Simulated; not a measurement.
# Ir2Ga2, r2SCAN with spin-orbit coupling: a self-consistent calculation at fixed positions

Program: an electronic-structure code (development build), plane waves with its own PAW datasets. The cell is strained, with displaced atoms. It was generated, and needn't be a real material.

## Input

Lengths are in Å, energies in eV and positions fractional. Keys for the starting density, mixing and convergence are left out.

```yaml
crystal:
  lattice:
    - [6.104268, -0.03223, -0.005881]
    - [-0.016115, 2.999702, 0.020883]
    - [-0.00294, 0.020883, 3.057778]
  atoms:
    - { symbol: Ir, position: [0.312106, 0.45792, 0.553773], spin: 1, spin_axis: [-0.00096, 0.00683, 0.99998] }
    - { symbol: Ir, position: [0.73036, 0.514199, 0.450516], spin: 1, spin_axis: [-0.00096, 0.00683, 0.99998] }
    - { symbol: Ga, position: [0.012843, 0.056832, 0.061558] }
    - { symbol: Ga, position: [0.51372, 0.004549, 0.95045] }
kpoints:
  mp_grid: { grid: [3, 6, 6], shift: [0.0, 0.0, 0.5] }
magnetization:
  noncollinear: true
  spin_orbit: true
scf:
  occupations: { method: gaussian, width: 0.0237 }
hamiltonian:
  pseudopotentials: { kind: paw_fr }
  xc: r2scan
basis:
  ecutwfc: 500
```

## Result

- Free energy: -31423.3336 eV per cell, -7855.8334 eV per atom (its zero depends on the PAW datasets)
- Energy extrapolated to zero smearing: -31423.3333 eV per cell
- Valence electrons: 60
- k-points at the start of the run: 108
- Spin: spinor wavefunctions, with every site's spin moment under 0.01 μB

Electrons near each atom are the smooth valence density's integral over a sphere (radii in Å: Ir 1.40, Ga 1.40). The spheres may overlap, only waves up to 11 Å⁻¹ are summed, and the values aren't ionic charges.

| Atom | Electrons |
|---|---|
| Ir 1 | 16.40 |
| Ir 2 | 16.31 |
| Ga 3 | 12.18 |
| Ga 4 | 13.22 |

Long-wave Fourier components of the smooth valence density, as its integral over the cell times exp(-iG·r), in electrons:

| h k l | d, Å | Re | Im |
|---|---|---|---|
| 1 0 0 | 6.104 | -7.48 | 1.07 |
| 0 0 1 | 3.058 | -2.06 | -0.36 |
| 2 0 0 | 3.052 | 1.03 | 1.65 |
| 0 1 0 | 2.999 | -2.05 | -5.21 |
| 1 0 -1 | 2.736 | -1.04 | 6.13 |
| 1 0 1 | 2.732 | 9.17 | -7.30 |
| 1 -1 0 | 2.703 | 7.05 | 1.16 |
| 1 1 0 | 2.681 | 0.61 | -2.69 |
| 2 0 -1 | 2.162 | 26.0 | -4.98 |
| 2 0 1 | 2.158 | 21.8 | -5.20 |
| 0 1 1 | 2.156 | 25.2 | -1.97 |
| 2 -1 0 | 2.151 | 23.7 | -3.06 |
| 2 1 0 | 2.128 | 25.2 | -7.19 |
| 0 1 -1 | 2.127 | 25.1 | -1.09 |

This state isn't known to be the ground state.
